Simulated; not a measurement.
# Ga3B3La3, PBE: a self-consistent calculation at fixed positions

Program: an electronic-structure code (development build), plane waves with its own PAW datasets. The cell is a known structure type with other elements put in, at an estimated volume. It was generated, and needn't be a real material.

## Input

Lengths are in Å, energies in eV and positions fractional. Keys for the starting density, mixing and convergence are left out.

```yaml
crystal:
  lattice:
    - [7.250182, 0.0, 0.0]
    - [-3.625091, 6.278846, 0.0]
    - [0.0, 0.0, 4.383299]
  atoms:
    - { symbol: Ga, position: [0.3333, 0.6667, 0.5] }
    - { symbol: Ga, position: [0.6667, 0.3333, 0.5] }
    - { symbol: Ga, position: [0.0, 0.0, 0.0] }
    - { symbol: B, position: [0.2415, 0.0, 0.5] }
    - { symbol: B, position: [0.7585, 0.7585, 0.5] }
    - { symbol: B, position: [0.0, 0.2415, 0.5] }
    - { symbol: La, position: [0.57829, 0.0, 0.0] }
    - { symbol: La, position: [0.42171, 0.42171, 0.0] }
    - { symbol: La, position: [0.0, 0.57829, 0.0] }
kpoints:
  mp_grid: { grid: [3, 3, 4], shift: [0.0, 0.0, 0.5] }
magnetization:
  spin_polarized: false
scf:
  occupations: { method: fermi_dirac }
  lower_state_search: "off"
hamiltonian:
  pseudopotentials: { kind: paw }
  xc: pbe
basis:
  ecutwfc: 420
```

## Result

- Free energy: -30562.9962 eV per cell, -3395.8885 eV per atom (its zero depends on the PAW datasets)
- Energy extrapolated to zero smearing: -30562.9002 eV per cell
- Valence electrons: 81
- k-points at the start of the run: 8
- Spin: not polarised

Electrons near each atom are the smooth valence density's integral over a sphere (radii in Å: Ga 1.40, B 1.15, La 1.40). The spheres may overlap, only waves up to 11 Å⁻¹ are summed, and the values aren't ionic charges.

| Atom | Electrons |
|---|---|
| Ga 1 | 12.06 |
| Ga 2 | 12.06 |
| Ga 3 | 11.82 |
| B 4 | 2.14 |
| B 5 | 2.14 |
| B 6 | 2.14 |
| La 7 | 8.25 |
| La 8 | 8.24 |
| La 9 | 8.25 |

Long-wave Fourier components of the smooth valence density, as its integral over the cell times exp(-iG·r), in electrons:

| h k l | d, Å | Re | Im |
|---|---|---|---|
| 0 1 0 | 6.279 | -3.69 | 0.00 |
| 1 0 0 | 6.279 | -3.69 | 0.00 |
| 1 -1 0 | 6.279 | -3.71 | 0.00 |
| 0 0 1 | 4.383 | 2.62 | 0.00 |
| 1 1 0 | 3.625 | 22.2 | 6.13 |
| 1 -2 0 | 3.625 | 22.2 | 6.13 |
| 2 -1 0 | 3.625 | 22.2 | -6.13 |
| 0 1 1 | 3.594 | 14.0 | 0.00 |
| 0 1 -1 | 3.594 | 14.0 | 0.00 |
| 1 0 1 | 3.594 | 14.0 | 0.00 |
| 1 0 -1 | 3.594 | 14.0 | 0.00 |
| 1 -1 1 | 3.594 | 14.0 | 0.00 |
| 1 -1 -1 | 3.594 | 14.0 | 0.00 |
| 0 2 0 | 3.139 | 7.44 | 0.00 |

This state isn't known to be the ground state.
